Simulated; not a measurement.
# Er2BaNiO5, PBE +U: a self-consistent calculation at fixed positions

Program: an electronic-structure code (development build), plane waves with its own PAW datasets. The cell is strained, with displaced atoms. It was generated, and needn't be a real material.

## Input

Lengths are in Å, energies in eV and positions fractional. Keys for the starting density, mixing and convergence are left out.

```yaml
crystal:
  lattice:
    - [0.128548, 5.762058, -0.023123]
    - [3.715722, 0.083958, -0.091287]
    - [2.059577, 2.945747, -5.796651]
  atoms:
    - { symbol: Er, position: [0.199927, 0.203345, 0.588836] }
    - { symbol: Er, position: [0.78995, 0.810121, 0.406118] }
    - { symbol: Ba, position: [0.491946, 0.998532, 0.00018] }
    - { symbol: Ni, position: [0.999821, 0.484028, 0.0034] }
    - { symbol: O, position: [0.396851, 0.671248, 0.690354] }
    - { symbol: O, position: [0.916827, 0.654554, 0.685777] }
    - { symbol: O, position: [0.616387, 0.348733, 0.303741] }
    - { symbol: O, position: [0.086555, 0.340402, 0.306521] }
    - { symbol: O, position: [0.005883, 0.004356, 0.995595] }
  symmetry: { detect: false, time_reversal: true }
kpoints:
  mp_grid: { grid: [4, 5, 3], shift: [0.0, 0.0, 0.0] }
magnetization:
  spin_polarized: true
scf:
  occupations: { method: gaussian, width: 0.0647 }
  lower_state_search: "off"
hamiltonian:
  pseudopotentials: { kind: paw }
  xc: pbe
  hubbard:
    projectors: all-electron-ortho-atomic
    sites: [{ species: Ni, l: d, u_eff: 4.59 }]
basis:
  ecutwfc: 420
```

## Result

- Free energy: -38810.0290 eV per cell, -4312.2254 eV per atom (its zero depends on the PAW datasets)
- Energy extrapolated to zero smearing: -38810.0290 eV per cell
- Valence electrons: 102
- k-points at the start of the run: 31
- Spin: collinear
- Total spin moment of the cell: about 4.0 μB

Electrons near each atom are the smooth valence density's integral over a sphere (radii in Å: Er 1.40, Ba 1.40, Ni 1.38, O 0.95). The spheres may overlap, only waves up to 11 Å⁻¹ are summed, and the values aren't ionic charges. The spin moments are the program's own, from other spheres that don't overlap.

| Atom | Electrons | Spin moment, μB |
|---|---|---|
| Er 1 | 20.07 | 2.85 |
| Er 2 | 20.12 | 2.86 |
| Ba 3 | 7.37 | 0.00 |
| Ni 4 | 17.99 | -1.54 |
| O 5 | 5.68 | -0.01 |
| O 6 | 5.66 | -0.02 |
| O 7 | 5.69 | -0.03 |
| O 8 | 5.67 | -0.02 |
| O 9 | 5.81 | -0.03 |

Eigenvalues of the Hubbard occupation matrices (spin up; spin down):

- Ni 4 3d: 0.14 0.21 0.99 0.99 0.99; 0.98 0.99 0.99 1.00 1.00

Long-wave Fourier components of the smooth valence density, as its integral over the cell times exp(-iG·r), in electrons:

| h k l | d, Å | Re | Im |
|---|---|---|---|
| 0 0 1 | 5.734 | -11.0 | -0.88 |
| 1 0 1 | 5.159 | 26.4 | -0.55 |
| 1 0 0 | 5.133 | 26.3 | 0.07 |
| 0 1 1 | 3.581 | -9.16 | -1.27 |
| 0 1 0 | 3.481 | -5.26 | -1.72 |
| 1 0 2 | 3.194 | -9.13 | -2.23 |
| 1 1 1 | 3.184 | 16.2 | -1.35 |
| 1 0 -1 | 3.175 | -9.57 | -0.41 |
| 1 -1 0 | 3.057 | 15.1 | 3.29 |
| 2 0 1 | 2.879 | 31.1 | 2.63 |
| 0 0 2 | 2.867 | 19.1 | -0.53 |
| 1 1 2 | 2.838 | -35.6 | -0.50 |
| 1 -1 -1 | 2.739 | -34.4 | -0.21 |
| 1 1 0 | 2.732 | -33.1 | -2.40 |

This state isn't known to be the ground state. An open f shell has many self-consistent states, and a run often ends in a higher one.
